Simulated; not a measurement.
# Ce2Os4, PBE: a self-consistent calculation at fixed positions

Program: an electronic-structure code (development build), plane waves with its own PAW datasets. The cell is strained, with displaced atoms. It was generated, and needn't be a real material.

## Input

Lengths are in Å, energies in eV and positions fractional. Keys for the starting density, mixing and convergence are left out.

```yaml
crystal:
  lattice:
    - [0.104868, 3.702884, 3.578819]
    - [3.790293, 0.026191, 3.657496]
    - [3.741572, 3.73284, 0.074912]
  atoms:
    - { symbol: Ce, position: [0.993267, 0.99947, 0.002335] }
    - { symbol: Ce, position: [0.238086, 0.267108, 0.249315] }
    - { symbol: Os, position: [0.630573, 0.622513, 0.617482] }
    - { symbol: Os, position: [0.11911, 0.624617, 0.631137] }
    - { symbol: Os, position: [0.634088, 0.619572, 0.122634] }
    - { symbol: Os, position: [0.620401, 0.123664, 0.626297] }
kpoints:
  mp_grid: { grid: [4, 4, 4], shift: [0.0, 0.5, 0.0] }
magnetization:
  spin_polarized: true
scf:
  occupations: { method: fermi_dirac }
hamiltonian:
  pseudopotentials: { kind: paw }
  xc: pbe
basis:
  ecutwfc: 420
```

## Result

- Free energy: -58689.5096 eV per cell, -9781.5849 eV per atom (its zero depends on the PAW datasets)
- Energy extrapolated to zero smearing: -58689.4044 eV per cell
- Valence electrons: 88
- k-points at the start of the run: 32
- Spin: collinear, with every site's spin moment under 0.01 μB

Electrons near each atom are the smooth valence density's integral over a sphere (radii in Å: Ce 1.40, Os 1.40). The spheres may overlap, only waves up to 11 Å⁻¹ are summed, and the values aren't ionic charges.

| Atom | Electrons |
|---|---|
| Ce 1 | 9.72 |
| Ce 2 | 9.73 |
| Os 3 | 15.33 |
| Os 4 | 15.39 |
| Os 5 | 15.38 |
| Os 6 | 15.33 |

Long-wave Fourier components of the smooth valence density, as the integral over the cell of the density times exp(-iG·r), in electrons:

| h k l | d, Å | Re | Im |
|---|---|---|---|
| 1 1 1 | 4.311 | -9.45 | -9.32 |
| 0 1 0 | 4.271 | -10.7 | 9.27 |
| 0 0 1 | 4.193 | -9.39 | 9.55 |
| 1 0 0 | 4.149 | -8.14 | 10.7 |
| 0 1 1 | 3.711 | -0.21 | 0.60 |
| 1 0 1 | 3.704 | 0.86 | -0.37 |
| 1 1 0 | 3.578 | -1.28 | 0.46 |
| 1 1 2 | 2.642 | 6.97 | -0.82 |
| 1 2 1 | 2.632 | 6.87 | -0.78 |
| 1 -1 0 | 2.602 | 6.62 | -0.77 |
| 0 1 -1 | 2.576 | 6.52 | -0.51 |
| 2 1 1 | 2.572 | 6.48 | 0.10 |
| 1 0 -1 | 2.523 | 6.20 | 0.04 |
| 1 2 2 | 2.266 | 11.9 | -10.4 |

This state isn't known to be the ground state. An open f shell has many self-consistent states, and a run often ends in a higher one.
